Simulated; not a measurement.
# H2CaCu2, PBE with spin-orbit coupling: a self-consistent calculation at fixed positions

Program: an electronic-structure code (development build), plane waves with its own PAW datasets. The cell is a known structure type with other elements put in, at an estimated volume. It was generated, and needn't be a real material.

## Input

Lengths are in Å, energies in eV and positions fractional. Keys for the starting density, mixing and convergence are left out.

```yaml
crystal:
  lattice:
    - [2.052617, 3.555235, 0.0]
    - [-2.052617, 3.555235, 0.0]
    - [0.0, 0.0, 4.441098]
  atoms:
    - { symbol: H, position: [0.3333, 0.3334, 0.1232] }
    - { symbol: H, position: [0.6667, 0.6666, 0.8768] }
    - { symbol: Ca, position: [0.0, 0.0, 0.0] }
    - { symbol: Cu, position: [0.3333, 0.3334, 0.468], spin: 1, spin_axis: [0.0, 0.0, 1.0] }
    - { symbol: Cu, position: [0.6667, 0.6666, 0.532], spin: 1, spin_axis: [0.0, 0.0, 1.0] }
kpoints:
  mp_grid: { grid: [5, 5, 4], shift: [0.0, 0.0, 0.5] }
magnetization:
  noncollinear: true
  spin_orbit: true
scf:
  occupations: { method: fermi_dirac }
hamiltonian:
  pseudopotentials: { kind: paw_fr }
  xc: pbe
basis:
  ecutwfc: 420
```

## Result

- Free energy: -15099.7595 eV per cell, -3019.9519 eV per atom (its zero depends on the PAW datasets)
- Energy extrapolated to zero smearing: -15099.7306 eV per cell
- Valence electrons: 50
- k-points at the start of the run: 30
- Spin: spinor wavefunctions, with every site's spin moment under 0.01 μB

Electrons near each atom are the smooth valence density's integral over a sphere (radii in Å: H 0.66, Ca 1.40, Cu 1.40). The spheres may overlap, only waves up to 11 Å⁻¹ are summed, and the values aren't ionic charges.

| Atom | Electrons |
|---|---|
| H 1 | 0.69 |
| H 2 | 0.69 |
| Ca 3 | 8.47 |
| Cu 4 | 18.72 |
| Cu 5 | 18.72 |

Long-wave Fourier components of the smooth valence density, as its integral over the cell times exp(-iG·r), in electrons:

| h k l | d, Å | Re | Im |
|---|---|---|---|
| 0 0 1 | 4.441 | -24.1 | 0.00 |
| 0 1 0 | 3.555 | -10.0 | 0.00 |
| 1 0 0 | 3.555 | -9.98 | 0.00 |
| 1 1 0 | 3.555 | -9.98 | 0.00 |
| 0 1 1 | 2.776 | 12.8 | 0.00 |
| 0 1 -1 | 2.776 | 24.1 | 0.00 |
| 1 0 1 | 2.776 | 12.8 | 0.00 |
| 1 0 -1 | 2.776 | 24.1 | 0.00 |
| 1 1 1 | 2.776 | 24.1 | 0.00 |
| 1 1 -1 | 2.776 | 12.8 | 0.00 |
| 0 0 2 | 2.220 | 26.7 | 0.00 |
| 1 2 0 | 2.053 | 27.8 | 0.00 |
| 1 -1 0 | 2.053 | 27.8 | 0.00 |
| 2 1 0 | 2.053 | 27.8 | 0.00 |

This state isn't known to be the ground state.
